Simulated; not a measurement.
# Tl4Pd2Sr2, a composed functional: a self-consistent calculation at fixed positions

Program: an electronic-structure code (development build), plane waves with its own PAW datasets. The cell is strained, with displaced atoms. It was generated, and needn't be a real material.

## Input

Lengths are in Å, energies in eV and positions fractional. Keys for the starting density, mixing and convergence are left out.

```yaml
crystal:
  lattice:
    - [4.458618, 0.060763, 0.094891]
    - [2.154923, -5.408718, 0.038667]
    - [-0.171968, -0.012995, -7.710331]
  atoms:
    - { symbol: Tl, position: [0.129939, 0.694841, 0.457344] }
    - { symbol: Tl, position: [0.876493, 0.268314, 0.977622] }
    - { symbol: Tl, position: [0.807948, 0.33214, 0.562613] }
    - { symbol: Tl, position: [0.12413, 0.722746, 0.044639] }
    - { symbol: Pd, position: [0.268929, 0.415055, 0.758514] }
    - { symbol: Pd, position: [0.704423, 0.599992, 0.231212] }
    - { symbol: Sr, position: [0.441538, 0.130368, 0.257409] }
    - { symbol: Sr, position: [0.564146, 0.892752, 0.779657] }
kpoints:
  mp_grid: { grid: [4, 4, 3], shift: [0.0, 0.5, 0.5] }
magnetization:
  spin_polarized: false
scf:
  occupations: { method: fermi_dirac }
  lower_state_search: "off"
hamiltonian:
  pseudopotentials: { kind: paw }
  xc:
    exchange: { pbe: { weight: 1.0, kappa: 0.773, mu: 0.112 } }
    correlation: pbe
basis:
  ecutwfc: 420
```

## Result

- Free energy: -65770.0193 eV per cell, -8221.2524 eV per atom (its zero depends on the PAW datasets)
- Energy extrapolated to zero smearing: -65769.9547 eV per cell
- Valence electrons: 108
- k-points at the start of the run: 24
- Spin: not polarised

Electrons near each atom are the smooth valence density's integral over a sphere (radii in Å: Tl 1.40, Pd 1.40, Sr 1.40). The spheres may overlap, only waves up to 11 Å⁻¹ are summed, and the values aren't ionic charges.

| Atom | Electrons |
|---|---|
| Tl 1 | 11.40 |
| Tl 2 | 11.46 |
| Tl 3 | 11.42 |
| Tl 4 | 11.48 |
| Pd 5 | 17.39 |
| Pd 6 | 17.41 |
| Sr 7 | 8.11 |
| Sr 8 | 8.12 |

Long-wave Fourier components of the smooth valence density, as its integral over the cell times exp(-iG·r), in electrons:

| h k l | d, Å | Re | Im |
|---|---|---|---|
| 0 0 1 | 7.705 | 4.82 | -0.26 |
| 0 1 0 | 5.438 | -26.9 | 1.09 |
| 0 1 1 | 4.448 | 20.0 | -0.60 |
| 0 1 -1 | 4.438 | -13.1 | 1.20 |
| 1 0 0 | 4.162 | 5.12 | 1.60 |
| 1 1 0 | 4.083 | -1.47 | 2.05 |
| 0 0 2 | 3.853 | -9.27 | -2.92 |
| 1 0 -1 | 3.727 | -12.8 | -1.04 |
| 1 1 -1 | 3.667 | 13.0 | -1.63 |
| 1 0 1 | 3.600 | 16.7 | 1.27 |
| 1 1 1 | 3.551 | -13.9 | -3.12 |
| 0 1 2 | 3.147 | 5.92 | 5.04 |
| 0 1 -2 | 3.140 | 7.18 | -4.11 |
| 1 0 -2 | 2.888 | 20.0 | 3.12 |

This state isn't known to be the ground state.
